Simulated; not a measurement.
# ScCe7O16, r2SCAN: a self-consistent calculation at fixed positions

Program: an electronic-structure code (development build), plane waves with its own PAW datasets. The cell is a crystal's, with a point defect. It was generated, and needn't be a real material.

## Input

Lengths are in Å, energies in eV and positions fractional. Keys for the starting density, mixing and convergence are left out.

```yaml
crystal:
  lattice:
    - [0.0, 5.42544606, 5.42544606]
    - [5.42544606, 0.0, 5.42544606]
    - [5.42544606, 5.42544606, 0.0]
  atoms:
    - { symbol: Sc, position: [0.0, 0.0, 0.0] }
    - { symbol: Ce, position: [0.0, 0.0, 0.5] }
    - { symbol: Ce, position: [0.0, 0.5, 0.0] }
    - { symbol: Ce, position: [0.0, 0.5, 0.5] }
    - { symbol: Ce, position: [0.5, 0.0, 0.0] }
    - { symbol: Ce, position: [0.5, 0.0, 0.5] }
    - { symbol: Ce, position: [0.5, 0.5, 0.0] }
    - { symbol: Ce, position: [0.5, 0.5, 0.5] }
    - { symbol: O, position: [0.125, 0.125, 0.125], spin: 0.125 }
    - { symbol: O, position: [0.125, 0.125, 0.625], spin: 0.125 }
    - { symbol: O, position: [0.125, 0.625, 0.125], spin: 0.125 }
    - { symbol: O, position: [0.125, 0.625, 0.625] }
    - { symbol: O, position: [0.625, 0.125, 0.125], spin: 0.125 }
    - { symbol: O, position: [0.625, 0.125, 0.625] }
    - { symbol: O, position: [0.625, 0.625, 0.125] }
    - { symbol: O, position: [0.625, 0.625, 0.625] }
    - { symbol: O, position: [0.375, 0.375, 0.375] }
    - { symbol: O, position: [0.375, 0.375, 0.875] }
    - { symbol: O, position: [0.375, 0.875, 0.375] }
    - { symbol: O, position: [0.375, 0.875, 0.875], spin: 0.125 }
    - { symbol: O, position: [0.875, 0.375, 0.375] }
    - { symbol: O, position: [0.875, 0.375, 0.875], spin: 0.125 }
    - { symbol: O, position: [0.875, 0.875, 0.375], spin: 0.125 }
    - { symbol: O, position: [0.875, 0.875, 0.875], spin: 0.125 }
kpoints:
  mp_grid: { grid: [3, 3, 3], shift: [0.0, 0.0, 0.0] }
magnetization:
  spin_polarized: true
scf:
  occupations: { method: fermi_dirac }
hamiltonian:
  pseudopotentials: { kind: paw }
  xc: r2scan
basis:
  ecutwfc: 500
```

## Result

- Free energy: -57409.9034 eV per cell, -2392.0793 eV per atom (its zero depends on the PAW datasets)
- Energy extrapolated to zero smearing: -57409.7441 eV per cell
- Valence electrons: 191
- k-points at the start of the run: 4
- Spin: collinear, with every site's spin moment under 0.01 μB

Electrons near each atom are the smooth valence density's integral over a sphere (radii in Å: Sc 1.40, Ce 1.40, O 0.95). The spheres may overlap, only waves up to 11 Å⁻¹ are summed, and the values aren't ionic charges.

| Atom | Electrons |
|---|---|
| Sc 1 | 9.31 |
| Ce 2 | 9.38 |
| Ce 3 | 9.38 |
| Ce 4 | 9.38 |
| Ce 5 | 9.38 |
| Ce 6 | 9.38 |
| Ce 7 | 9.38 |
| Ce 8 | 9.39 |
| O 9 | 5.68 |
| O 10 | 5.68 |
| O 11 | 5.68 |
| O 12 | 5.72 |
| O 13 | 5.68 |
| O 14 | 5.72 |
| O 15 | 5.72 |
| O 16 | 5.72 |
| O 17 | 5.72 |
| O 18 | 5.72 |
| O 19 | 5.72 |
| O 20 | 5.68 |
| O 21 | 5.72 |
| O 22 | 5.68 |
| O 23 | 5.68 |
| O 24 | 5.68 |

Long-wave Fourier components of the smooth valence density, as its integral over the cell times exp(-iG·r), in electrons:

| h k l | d, Å | Re | Im |
|---|---|---|---|
| 0 1 1 | 5.425 | 0.25 | 0.00 |
| 1 0 1 | 5.425 | 0.25 | 0.00 |
| 1 1 0 | 5.425 | 0.25 | 0.00 |
| 1 2 1 | 3.836 | 1.01 | 0.00 |
| 2 1 1 | 3.836 | 1.01 | 0.00 |
| 0 1 -1 | 3.836 | 1.01 | 0.00 |
| 1 0 -1 | 3.836 | 1.01 | 0.00 |
| 1 1 2 | 3.836 | 1.01 | 0.00 |
| 1 -1 0 | 3.836 | 1.01 | 0.00 |
| 0 1 2 | 3.272 | 1.45 | 0.00 |
| 0 2 1 | 3.272 | 1.45 | 0.00 |
| 1 0 2 | 3.272 | 1.45 | 0.00 |
| 1 1 -1 | 3.272 | 1.45 | 0.00 |
| 1 2 0 | 3.272 | 1.45 | 0.00 |

This state isn't known to be the ground state. An open f shell has many self-consistent states, and a run often ends in a higher one.
